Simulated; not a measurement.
# Tb3Ge4Cu4, a composed functional: a self-consistent calculation at fixed positions

Program: an electronic-structure code (development build), plane waves with its own PAW datasets. The cell is strained, with displaced atoms. It was generated, and needn't be a real material.

## Input

Lengths are in Å, energies in eV and positions fractional. Keys for the starting density, mixing and convergence are left out.

```yaml
crystal:
  lattice:
    - [-0.112159, 0.107028, 4.241617]
    - [-0.140104, -6.776593, -0.169175]
    - [7.188595, 3.481879, -2.222355]
  atoms:
    - { symbol: Tb, position: [0.210003, 0.138062, 0.284505] }
    - { symbol: Tb, position: [0.879841, 0.874425, 0.766219] }
    - { symbol: Tb, position: [0.999887, 0.541646, 0.053981] }
    - { symbol: Ge, position: [0.175898, 0.774503, 0.473107] }
    - { symbol: Ge, position: [0.794945, 0.255483, 0.53143] }
    - { symbol: Cu, position: [0.37047, 0.136423, 0.690484] }
    - { symbol: Cu, position: [0.591729, 0.840741, 0.325724] }
    - { symbol: Cu, position: [0.351069, 0.489923, 0.668808] }
    - { symbol: Cu, position: [0.673402, 0.447749, 0.311534] }
    - { symbol: Ge, position: [0.532479, 0.802072, 0.001522] }
    - { symbol: Ge, position: [0.565815, 0.179395, 0.998032] }
kpoints:
  mp_grid: { grid: [5, 3, 3], shift: [0.5, 0.5, 0.0] }
magnetization:
  spin_polarized: false
scf:
  occupations: { method: fermi_dirac }
  lower_state_search: "off"
hamiltonian:
  pseudopotentials: { kind: paw }
  xc: { exchange: rpw86, correlation: pbe }
basis:
  ecutwfc: 420
```

## Result

- Free energy: -73932.4838 eV per cell, -6721.1349 eV per atom (its zero depends on the PAW datasets)
- Energy extrapolated to zero smearing: -73931.7285 eV per cell
- Valence electrons: 189
- k-points at the start of the run: 23
- Spin: not polarised

Electrons near each atom are the smooth valence density's integral over a sphere (radii in Å: Tb 1.40, Ge 1.40, Cu 1.40). The spheres may overlap, only waves up to 11 Å⁻¹ are summed, and the values aren't ionic charges.

| Atom | Electrons |
|---|---|
| Tb 1 | 17.06 |
| Tb 2 | 16.91 |
| Tb 3 | 16.90 |
| Ge 4 | 13.16 |
| Ge 5 | 13.13 |
| Cu 6 | 18.77 |
| Cu 7 | 18.76 |
| Cu 8 | 18.59 |
| Cu 9 | 18.66 |
| Ge 10 | 13.19 |
| Ge 11 | 13.27 |

Long-wave Fourier components of the smooth valence density, as its integral over the cell times exp(-iG·r), in electrons:

| h k l | d, Å | Re | Im |
|---|---|---|---|
| 0 0 1 | 7.050 | -15.8 | -5.19 |
| 0 1 -1 | 6.206 | -5.47 | 0.89 |
| 0 1 0 | 5.999 | 4.04 | -1.52 |
| 1 0 -1 | 4.116 | -14.7 | 9.25 |
| 1 0 0 | 3.995 | -27.3 | 1.88 |
| 0 1 -2 | 3.941 | 7.32 | -9.28 |
| 0 1 1 | 3.784 | 4.30 | 14.9 |
| 1 -1 0 | 3.675 | -2.04 | -13.2 |
| 0 0 2 | 3.525 | -13.3 | -0.85 |
| 1 1 -1 | 3.508 | 17.1 | 1.34 |
| 0 2 -1 | 3.383 | 0.45 | -16.5 |
| 1 -1 -1 | 3.291 | -5.93 | -9.06 |
| 1 0 -2 | 3.234 | 34.2 | 14.0 |
| 1 1 -2 | 3.229 | -8.19 | 1.07 |

This state isn't known to be the ground state.
